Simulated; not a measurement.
# CaSnB2O6, r2SCAN: a self-consistent calculation at fixed positions

Program: an electronic-structure code (development build), plane waves with its own PAW datasets. The cell is a slab in vacuum. It was generated, and needn't be a real material.

## Input

Lengths are in Å, energies in eV and positions fractional. Keys for the starting density, mixing and convergence are left out.

```yaml
crystal:
  lattice:
    - [6.042803, 0.0, 0.0]
    - [-0.095566, 4.759443, 0.0]
    - [0.0, 0.0, 19.8695518]
  atoms:
    - { symbol: Ca, position: [0.045169, 0.05212, 0.42779022] }
    - { symbol: Sn, position: [0.533921, 0.552091, 0.42839491] }
    - { symbol: B, position: [0.936218, 0.535074, 0.5223649] }
    - { symbol: B, position: [0.483907, 0.029692, 0.51513938] }
    - { symbol: O, position: [0.830122, 0.659545, 0.46750897] }
    - { symbol: O, position: [0.035172, 0.690429, 0.57220978] }
    - { symbol: O, position: [0.944274, 0.256809, 0.52810597] }
    - { symbol: O, position: [0.578927, 0.905919, 0.57006487] }
    - { symbol: O, position: [0.376194, 0.87922, 0.46901222] }
    - { symbol: O, position: [0.468057, 0.312689, 0.51063024] }
kpoints:
  mp_grid: { grid: [3, 4, 1], shift: [0.0, 0.0, 0.0] }
magnetization:
  spin_polarized: false
scf:
  occupations: { method: fermi_dirac }
  lower_state_search: "off"
hamiltonian:
  pseudopotentials: { kind: paw }
  xc: r2scan
efield:
  axis: 3
  dipole_correction: true
basis:
  ecutwfc: 500
```

## Result

- Free energy: -11583.5508 eV per cell, -1158.3551 eV per atom (its zero depends on the PAW datasets)
- Energy extrapolated to zero smearing: -11583.4148 eV per cell
- Valence electrons: 66
- k-points at the start of the run: 7
- Spin: not polarised

Electrons near each atom are the smooth valence density's integral over a sphere (radii in Å: Ca 1.40, Sn 1.40, B 1.15, O 0.95). The spheres may overlap, only waves up to 11 Å⁻¹ are summed, and the values aren't ionic charges.

| Atom | Electrons |
|---|---|
| Ca 1 | 8.40 |
| Sn 2 | 12.53 |
| B 3 | 5.45 |
| B 4 | 5.65 |
| O 5 | 5.90 |
| O 6 | 5.57 |
| O 7 | 5.77 |
| O 8 | 5.59 |
| O 9 | 5.98 |
| O 10 | 5.87 |

Long-wave Fourier components of the smooth valence density, as its integral over the cell times exp(-iG·r), in electrons:

| h k l | d, Å | Re | Im |
|---|---|---|---|
| 0 0 1 | 19.870 | -61.3 | -5.04 |
| 0 0 2 | 9.935 | 48.6 | 8.49 |
| 0 0 3 | 6.623 | -31.4 | -9.59 |
| 1 0 0 | 6.042 | -5.11 | 4.10 |
| 1 0 1 | 5.780 | 4.09 | -0.87 |
| 1 0 -1 | 5.780 | 5.33 | -6.81 |
| 1 0 2 | 5.162 | -2.58 | -2.03 |
| 1 0 -2 | 5.162 | -4.86 | 8.25 |
| 0 0 4 | 4.967 | 14.0 | 8.54 |
| 0 1 0 | 4.759 | -2.13 | 7.06 |
| 0 1 1 | 4.628 | 1.87 | -3.85 |
| 0 1 -1 | 4.628 | 1.99 | -8.16 |
| 1 0 3 | 4.463 | 1.13 | 4.02 |
| 1 0 -3 | 4.463 | 4.04 | -8.21 |

This state isn't known to be the ground state.
